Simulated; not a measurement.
# ReCs2Cl6, PBE +U: a self-consistent calculation at fixed positions

Program: an electronic-structure code (development build), plane waves with its own PAW datasets. The cell is a known structure type with other elements put in, then strained and with its atoms displaced. It was generated, and needn't be a real material.

## Input

Lengths are in Å, energies in eV and positions fractional. Keys for the starting density, mixing and convergence are left out.

```yaml
crystal:
  lattice:
    - [-0.022505, 4.996693, 4.990694]
    - [5.055583, -0.048642, 5.016831]
    - [5.030045, 4.997293, -0.023105]
  atoms:
    - { symbol: Re, position: [0.005792, 0.012623, 0.98716] }
    - { symbol: Cs, position: [0.252057, 0.274576, 0.254738] }
    - { symbol: Cs, position: [0.766554, 0.746457, 0.740036] }
    - { symbol: Cl, position: [0.768866, 0.224235, 0.235048] }
    - { symbol: Cl, position: [0.223075, 0.766438, 0.217238] }
    - { symbol: Cl, position: [0.229362, 0.785098, 0.771436] }
    - { symbol: Cl, position: [0.743419, 0.228916, 0.816332] }
    - { symbol: Cl, position: [0.227545, 0.235839, 0.773497] }
    - { symbol: Cl, position: [0.799595, 0.731909, 0.254487] }
kpoints:
  mp_grid: { grid: [3, 3, 3], shift: [0.5, 0.5, 0.5] }
magnetization:
  spin_polarized: true
scf:
  occupations: { method: fermi_dirac }
hamiltonian:
  pseudopotentials: { kind: paw }
  xc: pbe
  hubbard:
    projectors: all-electron-ortho-atomic
    sites: [{ species: Re, l: d, u_eff: 1.96 }]
    double_counting: amf
basis:
  ecutwfc: 420
```

## Result

- Free energy: -28697.9327 eV per cell, -3188.6592 eV per atom (its zero depends on the PAW datasets)
- Energy extrapolated to zero smearing: -28697.9318 eV per cell
- Valence electrons: 75
- k-points at the start of the run: 14
- Spin: collinear
- Total spin moment of the cell: about 3.0 μB

Electrons near each atom are the smooth valence density's integral over a sphere (radii in Å: Re 1.40, Cs 1.40, Cl 1.28). The spheres may overlap, only waves up to 11 Å⁻¹ are summed, and the values aren't ionic charges. The spin moments are the program's own, from other spheres that don't overlap.

| Atom | Electrons | Spin moment, μB |
|---|---|---|
| Re 1 | 14.01 | 1.45 |
| Cs 2 | 6.71 | 0.01 |
| Cs 3 | 6.70 | 0.01 |
| Cl 4 | 6.31 | 0.06 |
| Cl 5 | 6.36 | 0.08 |
| Cl 6 | 6.35 | 0.09 |
| Cl 7 | 6.39 | 0.11 |
| Cl 8 | 6.35 | 0.09 |
| Cl 9 | 6.26 | 0.03 |

Eigenvalues of the Hubbard occupation matrices (spin up; spin down):

- Re 1 5d: 0.43 0.45 0.97 0.98 0.98; 0.25 0.27 0.27 0.43 0.45

Long-wave Fourier components of the smooth valence density, as the integral over the cell of the density times exp(-iG·r), in electrons:

| h k l | d, Å | Re | Im |
|---|---|---|---|
| 0 1 0 | 5.847 | 14.7 | -0.89 |
| 0 0 1 | 5.808 | 17.3 | 0.38 |
| 1 0 0 | 5.806 | 17.8 | -0.56 |
| 1 1 1 | 5.772 | 20.4 | -0.71 |
| 0 1 1 | 5.054 | 11.4 | 0.29 |
| 1 0 1 | 5.021 | 11.5 | -1.03 |
| 1 1 0 | 5.015 | 11.1 | 0.95 |
| 1 -1 0 | 3.579 | 9.02 | -2.16 |
| 0 1 -1 | 3.566 | 9.64 | -4.85 |
| 1 2 1 | 3.561 | 9.14 | -1.90 |
| 1 0 -1 | 3.559 | 8.85 | -0.24 |
| 1 1 2 | 3.545 | 10.3 | -0.46 |
| 2 1 1 | 3.531 | 9.82 | -2.06 |
| 0 2 1 | 3.055 | 5.02 | -0.52 |

This state isn't known to be the ground state.
